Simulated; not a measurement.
# Sc4Pt6Si4, a composed functional: a self-consistent calculation at fixed positions

Program: an electronic-structure code (development build), plane waves with its own PAW datasets. The cell is strained, with displaced atoms. It was generated, and needn't be a real material.

## Input

Lengths are in Å, energies in eV and positions fractional. Keys for the starting density, mixing and convergence are left out.

```yaml
crystal:
  lattice:
    - [6.363981, 0.076776, -0.103375]
    - [0.104971, 8.694078, 0.108142]
    - [-0.065658, 0.050237, 4.093537]
  atoms:
    - { symbol: Sc, position: [0.394675, 0.168866, 0.999456] }
    - { symbol: Sc, position: [0.608625, 0.826595, 0.999494] }
    - { symbol: Sc, position: [0.893981, 0.329577, 0.002266] }
    - { symbol: Sc, position: [0.103631, 0.673177, 0.996601] }
    - { symbol: Pt, position: [0.192721, 0.41253, 0.496643] }
    - { symbol: Pt, position: [0.812827, 0.580238, 0.498922] }
    - { symbol: Pt, position: [0.688429, 0.088837, 0.492182] }
    - { symbol: Pt, position: [0.305937, 0.913682, 0.499719] }
    - { symbol: Pt, position: [0.0065, 0.998381, 0.998051] }
    - { symbol: Pt, position: [0.504917, 0.5036, 0.007649] }
    - { symbol: Si, position: [0.079506, 0.148347, 0.503501] }
    - { symbol: Si, position: [0.921553, 0.84981, 0.486744] }
    - { symbol: Si, position: [0.573241, 0.351797, 0.485704] }
    - { symbol: Si, position: [0.419066, 0.652764, 0.499621] }
kpoints:
  mp_grid: { grid: [3, 2, 5], shift: [0.5, 0.0, 0.5] }
magnetization:
  spin_polarized: false
scf:
  occupations: { method: fermi_dirac }
  lower_state_search: "off"
hamiltonian:
  pseudopotentials: { kind: paw }
  xc:
    exchange: { pbe: { weight: 1.0, kappa: 0.842, mu: 0.1334 } }
    correlation: lyp
basis:
  ecutwfc: 420
```

## Result

- Free energy: -85177.1812 eV per cell, -6084.0844 eV per atom (its zero depends on the PAW datasets)
- Energy extrapolated to zero smearing: -85177.1312 eV per cell
- Valence electrons: 168
- k-points at the start of the run: 16
- Spin: not polarised

Electrons near each atom are the smooth valence density's integral over a sphere (radii in Å: Sc 1.40, Pt 1.40, Si 1.40). The spheres may overlap, only waves up to 11 Å⁻¹ are summed, and the values aren't ionic charges.

| Atom | Electrons |
|---|---|
| Sc 1 | 9.60 |
| Sc 2 | 9.59 |
| Sc 3 | 9.60 |
| Sc 4 | 9.62 |
| Pt 5 | 17.17 |
| Pt 6 | 17.16 |
| Pt 7 | 17.17 |
| Pt 8 | 17.22 |
| Pt 9 | 17.28 |
| Pt 10 | 17.30 |
| Si 11 | 3.92 |
| Si 12 | 3.88 |
| Si 13 | 4.00 |
| Si 14 | 3.91 |

Long-wave Fourier components of the smooth valence density, as its integral over the cell times exp(-iG·r), in electrons:

| h k l | d, Å | Re | Im |
|---|---|---|---|
| 0 1 0 | 8.690 | -0.28 | -0.04 |
| 1 0 0 | 6.360 | 0.36 | -0.45 |
| 1 1 0 | 5.194 | 3.84 | -1.36 |
| 1 -1 0 | 5.073 | 2.91 | -2.03 |
| 0 2 0 | 4.345 | 33.8 | 0.00 |
| 0 0 1 | 4.091 | -3.75 | -1.77 |
| 0 1 1 | 3.738 | -0.27 | 1.79 |
| 0 1 -1 | 3.666 | 0.98 | 0.65 |
| 1 2 0 | 3.630 | 23.8 | 1.54 |
| 1 -2 0 | 3.547 | -22.7 | -1.17 |
| 1 0 -1 | 3.493 | -0.74 | -0.43 |
| 1 0 1 | 3.390 | 0.65 | 1.36 |
| 1 -1 -1 | 3.250 | 25.3 | -0.20 |
| 1 1 -1 | 3.232 | 23.9 | -0.56 |

This state isn't known to be the ground state.
